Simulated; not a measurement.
# Cr4Sn2Se10, r2SCAN: a self-consistent calculation at fixed positions

Program: an electronic-structure code (development build), plane waves with its own PAW datasets. The cell is a known structure type with other elements put in, then strained and with its atoms displaced. It was generated, and needn't be a real material.

## Input

Lengths are in Å, energies in eV and positions fractional. Keys for the starting density, mixing and convergence are left out.

```yaml
crystal:
  lattice:
    - [7.510408, -0.032182, 0.011791]
    - [-0.04645, 10.869561, -0.032387]
    - [0.005958, -0.011338, 3.831505]
  atoms:
    - { symbol: Cr, position: [0.459155, 0.175327, 0.472159] }
    - { symbol: Cr, position: [0.56614, 0.787882, 0.432452] }
    - { symbol: Cr, position: [0.933541, 0.367061, 0.493769] }
    - { symbol: Cr, position: [0.074332, 0.635009, 0.504701] }
    - { symbol: Sn, position: [0.017695, 0.011792, 0.040854] }
    - { symbol: Sn, position: [0.498352, 0.476664, 0.973185] }
    - { symbol: Se, position: [0.800407, 0.066164, 0.503762] }
    - { symbol: Se, position: [0.219351, 0.944717, 0.537158] }
    - { symbol: Se, position: [0.325207, 0.416267, 0.579413] }
    - { symbol: Se, position: [0.701027, 0.59069, 0.449369] }
    - { symbol: Se, position: [0.170126, 0.19594, 0.025408] }
    - { symbol: Se, position: [0.837103, 0.778758, 0.052012] }
    - { symbol: Se, position: [0.609708, 0.303988, 0.041311] }
    - { symbol: Se, position: [0.323505, 0.683546, 0.002946] }
    - { symbol: Se, position: [0.467708, 0.99518, 0.119881] }
    - { symbol: Se, position: [0.986715, 0.476526, 0.984083] }
kpoints:
  mp_grid: { grid: [3, 2, 5], shift: [0.0, 0.5, 0.0] }
magnetization:
  spin_polarized: false
scf:
  occupations: { method: fermi_dirac, width: 0.0533 }
  lower_state_search: "off"
hamiltonian:
  pseudopotentials: { kind: paw }
  xc: r2scan
basis:
  ecutwfc: 500
```

## Result

- Free energy: -80375.9153 eV per cell, -5023.4947 eV per atom (its zero depends on the PAW datasets)
- Energy extrapolated to zero smearing: -80375.7992 eV per cell
- Valence electrons: 244
- k-points at the start of the run: 15
- Spin: not polarised

Electrons near each atom are the smooth valence density's integral over a sphere (radii in Å: Cr 1.40, Sn 1.40, Se 1.40). The spheres may overlap, only waves up to 11 Å⁻¹ are summed, and the values aren't ionic charges.

| Atom | Electrons |
|---|---|
| Cr 1 | 13.12 |
| Cr 2 | 13.08 |
| Cr 3 | 13.20 |
| Cr 4 | 12.90 |
| Sn 5 | 12.61 |
| Sn 6 | 13.21 |
| Se 7 | 15.09 |
| Se 8 | 15.18 |
| Se 9 | 15.56 |
| Se 10 | 15.19 |
| Se 11 | 15.21 |
| Se 12 | 14.99 |
| Se 13 | 15.59 |
| Se 14 | 15.09 |
| Se 15 | 15.11 |
| Se 16 | 15.34 |

Long-wave Fourier components of the smooth valence density, as its integral over the cell times exp(-iG·r), in electrons:

| h k l | d, Å | Re | Im |
|---|---|---|---|
| 0 1 0 | 10.869 | -9.58 | -3.75 |
| 1 0 0 | 7.510 | -7.78 | -5.65 |
| 1 -1 0 | 6.204 | 4.98 | -9.63 |
| 1 1 0 | 6.154 | -8.52 | -2.78 |
| 0 2 0 | 5.435 | 17.7 | -5.08 |
| 1 -2 0 | 4.421 | 14.5 | -3.51 |
| 1 2 0 | 4.385 | 13.4 | -10.8 |
| 0 0 1 | 3.831 | 0.02 | -18.8 |
| 2 0 0 | 3.755 | 16.1 | 5.48 |
| 0 3 0 | 3.623 | 18.5 | -19.3 |
| 0 1 -1 | 3.620 | -8.16 | 10.7 |
| 0 1 1 | 3.607 | 3.68 | -17.9 |
| 2 -1 0 | 3.559 | -6.76 | 14.6 |
| 2 1 0 | 3.540 | -13.0 | -15.4 |

This state isn't known to be the ground state.
